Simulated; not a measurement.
# Li2S2W2Si, PBE with spin-orbit coupling: a self-consistent calculation at fixed positions

Program: an electronic-structure code (development build), plane waves with its own PAW datasets. The cell is a crystal's, with a point defect. It was generated, and needn't be a real material.

## Input

Lengths are in Å, energies in eV and positions fractional. Keys for the starting density, mixing and convergence are left out.

```yaml
crystal:
  lattice:
    - [3.831969, -0.021981, -0.000328]
    - [-0.021981, 3.719878, 0.013721]
    - [-0.000574, 0.023985, 6.493348]
  atoms:
    - { symbol: Li, position: [0.758167, 0.262565, 0.000537] }
    - { symbol: Li, position: [0.233849, 0.750101, 0.994275] }
    - { symbol: S, position: [0.242715, 0.247314, 0.654878] }
    - { symbol: S, position: [0.762787, 0.755742, 0.344244] }
    - { symbol: W, position: [0.260311, 0.249043, 0.22401], spin: 1, spin_axis: [-9.0e-05, 0.00369, 0.99999] }
    - { symbol: W, position: [0.741593, 0.759578, 0.773388], spin: 1, spin_axis: [-9.0e-05, 0.00369, 0.99999] }
    - { symbol: Si, position: [0.831006, 0.144241, 0.495551] }
kpoints:
  mp_grid: { grid: [5, 5, 3], shift: [0.0, 0.5, 0.0] }
magnetization:
  noncollinear: true
  spin_orbit: true
scf:
  occupations: { method: fermi_dirac }
hamiltonian:
  pseudopotentials: { kind: paw_fr }
  xc: pbe
total_charge: 1
basis:
  ecutwfc: 420
```

## Result

- Free energy: -23670.0425 eV per cell, -3381.4346 eV per atom (its zero depends on the PAW datasets)
- Energy extrapolated to zero smearing: -23669.9576 eV per cell
- Valence electrons: 49
- k-points at the start of the run: 75
- Spin: spinor wavefunctions, with every site's spin moment under 0.01 μB

Electrons near each atom are the smooth valence density's integral over a sphere (radii in Å: Li 1.40, S 1.32, W 1.40, Si 1.40). The spheres may overlap, only waves up to 11 Å⁻¹ are summed, and the values aren't ionic charges.

| Atom | Electrons |
|---|---|
| Li 1 | 3.68 |
| Li 2 | 3.71 |
| S 3 | 5.60 |
| S 4 | 5.78 |
| W 5 | 12.28 |
| W 6 | 12.35 |
| Si 7 | 5.33 |

Long-wave Fourier components of the smooth valence density, as its integral over the cell times exp(-iG·r), in electrons:

| h k l | d, Å | Re | Im |
|---|---|---|---|
| 0 0 1 | 6.493 | 0.39 | 0.02 |
| 1 0 0 | 3.832 | 0.67 | 1.64 |
| 0 1 0 | 3.720 | 1.83 | -1.37 |
| 1 0 -1 | 3.300 | 10.2 | -1.34 |
| 1 0 1 | 3.300 | -11.7 | -1.36 |
| 0 0 2 | 3.247 | -11.7 | -0.04 |
| 0 1 1 | 3.238 | -12.1 | 1.29 |
| 0 1 -1 | 3.217 | 9.89 | 0.56 |
| 1 -1 0 | 2.685 | 13.1 | 0.92 |
| 1 1 0 | 2.654 | -12.4 | 0.66 |
| 1 -1 -1 | 2.486 | -2.35 | -0.77 |
| 1 0 -2 | 2.477 | 7.53 | 0.23 |
| 1 0 2 | 2.477 | -5.37 | 0.47 |
| 1 -1 1 | 2.476 | -4.56 | -0.89 |

This state isn't known to be the ground state.
